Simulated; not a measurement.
# HfCd2Sb2, r2SCAN: a self-consistent calculation at fixed positions

Program: an electronic-structure code (development build), plane waves with its own PAW datasets. The cell is a known structure type with other elements put in, then strained and with its atoms displaced. It was generated, and needn't be a real material.

## Input

Lengths are in Å, energies in eV and positions fractional. Keys for the starting density, mixing and convergence are left out.

```yaml
crystal:
  lattice:
    - [2.292484, 4.057873, 0.058806]
    - [-2.211226, 4.010959, 0.041436]
    - [0.028852, 0.096134, 7.597843]
  atoms:
    - { symbol: Hf, position: [0.064878, 0.96376, 0.025836] }
    - { symbol: Cd, position: [0.318501, 0.357314, 0.624761] }
    - { symbol: Cd, position: [0.703086, 0.596118, 0.375758] }
    - { symbol: Sb, position: [0.291791, 0.277597, 0.242932] }
    - { symbol: Sb, position: [0.715929, 0.61044, 0.765944] }
kpoints:
  mp_grid: { grid: [5, 5, 3], shift: [0.5, 0.0, 0.5] }
magnetization:
  spin_polarized: false
scf:
  occupations: { method: fermi_dirac, width: 0.0512 }
  lower_state_search: "off"
hamiltonian:
  pseudopotentials: { kind: paw }
  xc: r2scan
basis:
  ecutwfc: 500
```

## Result

- Free energy: -45266.1820 eV per cell, -9053.2364 eV per atom (its zero depends on the PAW datasets)
- Energy extrapolated to zero smearing: -45266.1630 eV per cell
- Valence electrons: 96
- k-points at the start of the run: 38
- Spin: not polarised

Electrons near each atom are the smooth valence density's integral over a sphere (radii in Å: Hf 1.40, Cd 1.40, Sb 1.40). The spheres may overlap, only waves up to 11 Å⁻¹ are summed, and the values aren't ionic charges.

| Atom | Electrons |
|---|---|
| Hf 1 | 23.68 |
| Cd 2 | 18.79 |
| Cd 3 | 18.83 |
| Sb 4 | 13.32 |
| Sb 5 | 13.19 |

Long-wave Fourier components of the smooth valence density, as its integral over the cell times exp(-iG·r), in electrons:

| h k l | d, Å | Re | Im |
|---|---|---|---|
| 0 0 1 | 7.596 | -0.67 | -3.90 |
| 1 1 0 | 4.033 | -6.92 | -9.71 |
| 1 0 0 | 3.966 | 2.28 | -7.13 |
| 0 1 0 | 3.898 | -13.2 | -2.57 |
| 0 0 2 | 3.798 | -2.06 | -5.16 |
| 1 1 1 | 3.599 | 18.9 | -3.57 |
| 1 0 1 | 3.543 | 23.1 | -11.2 |
| 1 1 -1 | 3.526 | 32.2 | -3.42 |
| 1 0 -1 | 3.489 | 25.4 | -3.73 |
| 0 1 1 | 3.476 | 30.9 | -0.26 |
| 0 1 -1 | 3.460 | 33.7 | 13.4 |
| 1 1 2 | 2.800 | 51.0 | -2.52 |
| 1 0 2 | 2.769 | -10.2 | -9.38 |
| 1 1 -2 | 2.731 | 2.14 | 4.19 |

This state isn't known to be the ground state.
